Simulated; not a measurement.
# O3PbTi, r2SCAN0: a self-consistent calculation at fixed positions

Program: an electronic-structure code (development build), plane waves with its own PAW datasets. The cell is strained, with displaced atoms. It was generated, and needn't be a real material.

## Input

Lengths are in Å, energies in eV and positions fractional. Keys for the starting density, mixing and convergence are left out.

```yaml
crystal:
  lattice:
    - [3.99172393, -0.04831337, 0.00313796]
    - [-0.04831337, 4.00834938, 0.04687241]
    - [0.00332356, 0.04964472, 4.2648282]
  atoms:
    - { symbol: O, position: [0.48547176, 0.00276748, 0.62849251] }
    - { symbol: O, position: [0.98244308, 0.51261423, 0.60518107] }
    - { symbol: O, position: [0.53129324, 0.49126117, 0.14219389] }
    - { symbol: Pb, position: [0.99994691, 0.98323974, 0.00108817] }
    - { symbol: Ti, position: [0.51373199, 0.51292763, 0.54090376], spin: 1.0 }
kpoints:
  mp_grid: { grid: [3, 3, 3], shift: [0, 0, 0] }
magnetization:
  spin_polarized: true
scf:
  occupations: { method: methfessel_paxton, width: 0.2459 }
hamiltonian:
  pseudopotentials: { kind: paw }
  xc: r2scan0
basis:
  ecutwfc: 500
```

## Result

The hybrid ran on the mesh above. Its free energy and density were then corrected to a 5×5×4 mesh, by adding the change that an r2SCAN run showed between the two meshes.

- Free energy: -16130.2092 eV per cell, -3226.0418 eV per atom (its zero depends on the PAW datasets)
- Valence electrons: 44
- k-points at the start of the run: 14
- Spin: collinear, with every site's spin moment under 0.01 μB

Electrons near each atom are the smooth valence density's integral over a sphere (radii in Å: O 0.95, Pb 1.40, Ti 1.40). The spheres may overlap, only waves up to 11 Å⁻¹ are summed, and the values aren't ionic charges.

| Atom | Electrons |
|---|---|
| O 1 | 5.73 |
| O 2 | 5.74 |
| O 3 | 5.77 |
| Pb 4 | 11.74 |
| Ti 5 | 11.94 |

Long-wave Fourier components of the smooth valence density, as the integral over the cell of the density times exp(-iG·r), in electrons:

| h k l | d, Å | Re | Im |
|---|---|---|---|
| 0 0 1 | 4.264 | -3.34 | 5.07 |
| 0 1 0 | 4.007 | -4.30 | 1.71 |
| 1 0 0 | 3.991 | -4.19 | 1.88 |
| 0 1 1 | 2.954 | 11.2 | 2.01 |
| 1 0 1 | 2.917 | 11.3 | 0.95 |
| 1 0 -1 | 2.911 | 10.2 | -1.27 |
| 0 1 -1 | 2.886 | 11.9 | -2.32 |
| 1 -1 0 | 2.862 | 9.40 | -3.21 |
| 1 1 0 | 2.794 | 9.08 | -1.50 |
| 1 -1 -1 | 2.393 | 7.89 | 6.22 |
| 1 -1 1 | 2.360 | 7.77 | -6.69 |
| 1 1 1 | 2.356 | 8.04 | -5.05 |
| 1 1 -1 | 2.318 | 7.62 | 7.87 |
| 0 0 2 | 2.132 | 9.17 | -12.4 |

This state isn't known to be the ground state. A hybrid can settle in a wrong state on a partly filled d or f shell, so these values are doubtful.
